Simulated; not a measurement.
# Ag4P4Eu4, PBE: a self-consistent calculation at fixed positions

Program: an electronic-structure code (development build), plane waves with its own PAW datasets. The cell is strained, with displaced atoms. It was generated, and needn't be a real material.

## Input

Lengths are in Å, energies in eV and positions fractional. Keys for the starting density, mixing and convergence are left out.

```yaml
crystal:
  lattice:
    - [6.566189, 3.833894, 0.013812]
    - [-2.155101, 3.775646, -0.026878]
    - [0.037297, -0.035363, 8.05856]
  atoms:
    - { symbol: Ag, position: [0.135471, 0.532465, 0.785041] }
    - { symbol: Ag, position: [0.68627, 0.007316, 0.766553] }
    - { symbol: Ag, position: [0.321311, 0.964762, 0.209052] }
    - { symbol: Ag, position: [0.854683, 0.494013, 0.275727] }
    - { symbol: P, position: [0.17192, 0.486227, 0.22897] }
    - { symbol: P, position: [0.693498, 0.971763, 0.299421] }
    - { symbol: P, position: [0.294491, 0.980314, 0.741517] }
    - { symbol: P, position: [0.814326, 0.614564, 0.769551] }
    - { symbol: Eu, position: [0.99497, 0.062481, 0.024321] }
    - { symbol: Eu, position: [0.498369, 0.468812, 0.992037] }
    - { symbol: Eu, position: [0.040865, 0.993757, 0.491681] }
    - { symbol: Eu, position: [0.508858, 0.490196, 0.52849] }
kpoints:
  mp_grid: { grid: [3, 4, 3], shift: [0.5, 0.0, 0.5] }
magnetization:
  spin_polarized: false
scf:
  occupations: { method: fermi_dirac }
  lower_state_search: "off"
hamiltonian:
  pseudopotentials: { kind: paw }
  xc: pbe
basis:
  ecutwfc: 420
```

## Result

- Free energy: -68430.2848 eV per cell, -5702.5237 eV per atom (its zero depends on the PAW datasets)
- Energy extrapolated to zero smearing: -68428.5258 eV per cell
- Valence electrons: 164
- k-points at the start of the run: 19
- Spin: not polarised

Electrons near each atom are the smooth valence density's integral over a sphere (radii in Å: Ag 1.40, P 1.39, Eu 1.40). The spheres may overlap, only waves up to 11 Å⁻¹ are summed, and the values aren't ionic charges.

| Atom | Electrons |
|---|---|
| Ag 1 | 18.30 |
| Ag 2 | 18.55 |
| Ag 3 | 18.25 |
| Ag 4 | 18.31 |
| P 5 | 4.70 |
| P 6 | 4.46 |
| P 7 | 4.56 |
| P 8 | 5.33 |
| Eu 9 | 14.81 |
| Eu 10 | 14.73 |
| Eu 11 | 14.76 |
| Eu 12 | 14.70 |

Long-wave Fourier components of the smooth valence density, as its integral over the cell times exp(-iG·r), in electrons:

| h k l | d, Å | Re | Im |
|---|---|---|---|
| 0 0 1 | 8.058 | 7.04 | 0.88 |
| 1 0 0 | 7.603 | 8.51 | -1.60 |
| 1 0 1 | 5.540 | -5.30 | -9.87 |
| 1 0 -1 | 5.520 | 3.74 | -0.06 |
| 0 1 0 | 4.347 | 0.06 | 0.52 |
| 0 0 2 | 4.029 | -19.7 | 2.80 |
| 0 1 -1 | 3.846 | 3.82 | -1.98 |
| 0 1 1 | 3.806 | -0.18 | -7.82 |
| 2 0 0 | 3.802 | 11.9 | -6.08 |
| 1 1 0 | 3.790 | 15.1 | -3.17 |
| 1 -1 0 | 3.758 | 6.25 | -2.70 |
| 1 0 2 | 3.566 | -16.9 | 4.36 |
| 1 0 -2 | 3.555 | 3.38 | -12.8 |
| 2 0 1 | 3.443 | 39.2 | 4.45 |

This state isn't known to be the ground state.
